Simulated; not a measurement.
# Ta5As4, r2SCAN: a self-consistent calculation at fixed positions

Program: an electronic-structure code (development build), plane waves with its own PAW datasets. The cell is a slab in vacuum. It was generated, and needn't be a real material.

## Input

Lengths are in Å, energies in eV and positions fractional. Keys for the starting density, mixing and convergence are left out.

```yaml
crystal:
  lattice:
    - [7.134215, 0.0, 0.0]
    - [0.884366, -3.332671, 0.0]
    - [0.0, 0.0, 22.50918108]
  atoms:
    - { symbol: Ta, position: [0.026705, 0.498895, 0.59183851] }
    - { symbol: As, position: [0.770454, 0.175894, 0.39828613] }
    - { symbol: As, position: [0.659637, 0.754622, 0.52863798] }
    - { symbol: As, position: [0.2414, 0.424214, 0.49475316] }
    - { symbol: As, position: [0.353754, 0.922741, 0.37762369] }
    - { symbol: Ta, position: [0.926507, 0.148136, 0.49367655] }
    - { symbol: Ta, position: [0.333453, 0.841889, 0.57765672] }
    - { symbol: Ta, position: [0.044172, 0.555245, 0.40093319] }
    - { symbol: Ta, position: [0.680732, 0.220782, 0.62237631] }
kpoints:
  mp_grid: { grid: [3, 5, 1], shift: [0.5, 0.5, 0.0] }
magnetization:
  spin_polarized: false
scf:
  occupations: { method: fermi_dirac, width: 0.0458 }
  lower_state_search: "off"
hamiltonian:
  pseudopotentials: { kind: paw }
  xc: r2scan
efield:
  axis: 3
  dipole_correction: true
  amplitude: -0.003
basis:
  ecutwfc: 500
```

## Result

- Free energy: -69174.7503 eV per cell, -7686.0834 eV per atom (its zero depends on the PAW datasets)
- Energy extrapolated to zero smearing: -69174.7236 eV per cell
- Valence electrons: 125
- k-points at the start of the run: 8
- Spin: not polarised

Electrons near each atom are the smooth valence density's integral over a sphere (radii in Å: Ta 1.40, As 1.40). The spheres may overlap, only waves up to 11 Å⁻¹ are summed, and the values aren't ionic charges.

| Atom | Electrons |
|---|---|
| Ta 1 | 11.26 |
| As 2 | 14.30 |
| As 3 | 14.40 |
| As 4 | 14.49 |
| As 5 | 13.75 |
| Ta 6 | 11.49 |
| Ta 7 | 11.28 |
| Ta 8 | 11.30 |
| Ta 9 | 10.93 |

Long-wave Fourier components of the smooth valence density, as its integral over the cell times exp(-iG·r), in electrons:

| h k l | d, Å | Re | Im |
|---|---|---|---|
| 0 0 1 | 22.509 | -107 | -3.12 |
| 0 0 2 | 11.255 | 61.2 | 3.14 |
| 0 0 3 | 7.503 | -11.5 | 1.33 |
| 1 0 0 | 6.896 | 8.38 | 0.99 |
| 1 0 1 | 6.593 | -13.3 | -3.44 |
| 1 0 -1 | 6.593 | -3.63 | 2.60 |
| 1 0 2 | 5.880 | 13.6 | 4.85 |
| 1 0 -2 | 5.880 | 2.81 | -6.76 |
| 0 0 4 | 5.627 | -20.5 | -9.03 |
| 1 0 3 | 5.077 | -7.29 | -5.70 |
| 1 0 -3 | 5.077 | -5.32 | 10.4 |
| 0 0 5 | 4.502 | 25.6 | 16.5 |
| 1 0 4 | 4.360 | -2.17 | 6.29 |
| 1 0 -4 | 4.360 | 7.04 | -12.4 |

This state isn't known to be the ground state.
